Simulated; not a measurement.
# Sc6Ir2H8, PBE: a self-consistent calculation at fixed positions

Program: an electronic-structure code (development build), plane waves with its own PAW datasets. The cell is a known structure type with other elements put in, then strained and with its atoms displaced. It was generated, and needn't be a real material.

## Input

Lengths are in Å, energies in eV and positions fractional. Keys for the starting density, mixing and convergence are left out.

```yaml
crystal:
  lattice:
    - [0.054249, 4.334185, 0.089979]
    - [6.682174, -2.089608, 0.114951]
    - [1.635094, -0.107675, -6.363596]
  atoms:
    - { symbol: Sc, position: [0.500159, 0.00681, 0.002754] }
    - { symbol: Sc, position: [0.524893, 0.013629, 0.504253] }
    - { symbol: Sc, position: [0.194893, 0.362037, 0.914309] }
    - { symbol: Sc, position: [0.79959, 0.626809, 0.078684] }
    - { symbol: Sc, position: [0.213604, 0.388426, 0.417721] }
    - { symbol: Sc, position: [0.808679, 0.60835, 0.587925] }
    - { symbol: Ir, position: [0.99333, 0.974669, 0.726918] }
    - { symbol: Ir, position: [0.978864, 0.004442, 0.271348] }
    - { symbol: H, position: [0.77391, 0.250565, 0.683309] }
    - { symbol: H, position: [0.549166, 0.746814, 0.318677] }
    - { symbol: H, position: [0.190478, 0.721549, 0.307734] }
    - { symbol: H, position: [0.45864, 0.247871, 0.673108] }
    - { symbol: H, position: [0.548916, 0.750324, 0.794749] }
    - { symbol: H, position: [0.801597, 0.27374, 0.198463] }
    - { symbol: H, position: [0.520738, 0.271849, 0.160822] }
    - { symbol: H, position: [0.235095, 0.739013, 0.811666] }
kpoints:
  mp_grid: { grid: [4, 3, 3], shift: [0.0, 0.5, 0.5] }
magnetization:
  spin_polarized: false
scf:
  occupations: { method: methfessel_paxton, width: 0.0186 }
  lower_state_search: "off"
hamiltonian:
  pseudopotentials: { kind: paw }
  xc: pbe
basis:
  ecutwfc: 420
```

## Result

- Free energy: -36814.1734 eV per cell, -2300.8858 eV per atom (its zero depends on the PAW datasets)
- Energy extrapolated to zero smearing: -36814.1736 eV per cell
- Valence electrons: 108
- k-points at the start of the run: 19
- Spin: not polarised

Electrons near each atom are the smooth valence density's integral over a sphere (radii in Å: Sc 1.40, Ir 1.40, H 0.66). The spheres may overlap, only waves up to 11 Å⁻¹ are summed, and the values aren't ionic charges.

| Atom | Electrons |
|---|---|
| Sc 1 | 9.62 |
| Sc 2 | 9.89 |
| Sc 3 | 9.54 |
| Sc 4 | 9.54 |
| Sc 5 | 9.59 |
| Sc 6 | 9.60 |
| Ir 7 | 16.07 |
| Ir 8 | 16.03 |
| H 9 | 0.60 |
| H 10 | 0.60 |
| H 11 | 0.59 |
| H 12 | 0.62 |
| H 13 | 0.61 |
| H 14 | 0.60 |
| H 15 | 0.61 |
| H 16 | 0.58 |

Long-wave Fourier components of the smooth valence density, as its integral over the cell times exp(-iG·r), in electrons:

| h k l | d, Å | Re | Im |
|---|---|---|---|
| 0 1 0 | 6.535 | 20.9 | 0.14 |
| 0 0 1 | 6.397 | -4.18 | 0.73 |
| 0 1 1 | 5.198 | -4.48 | -0.02 |
| 1 0 0 | 4.152 | 17.2 | 3.63 |
| 0 1 -1 | 4.128 | -0.61 | 0.05 |
| 1 -1 0 | 4.071 | 20.6 | 0.19 |
| 1 -1 -1 | 3.616 | -5.59 | -0.95 |
| 1 0 1 | 3.538 | -1.85 | -0.42 |
| 1 0 -1 | 3.430 | -3.75 | -1.17 |
| 1 -1 1 | 3.278 | 1.58 | -0.99 |
| 0 2 0 | 3.268 | 30.5 | 0.99 |
| 0 2 1 | 3.220 | -9.58 | -0.83 |
| 0 0 2 | 3.198 | 2.41 | -1.09 |
| 0 1 2 | 3.170 | -3.70 | -3.03 |

This state isn't known to be the ground state.
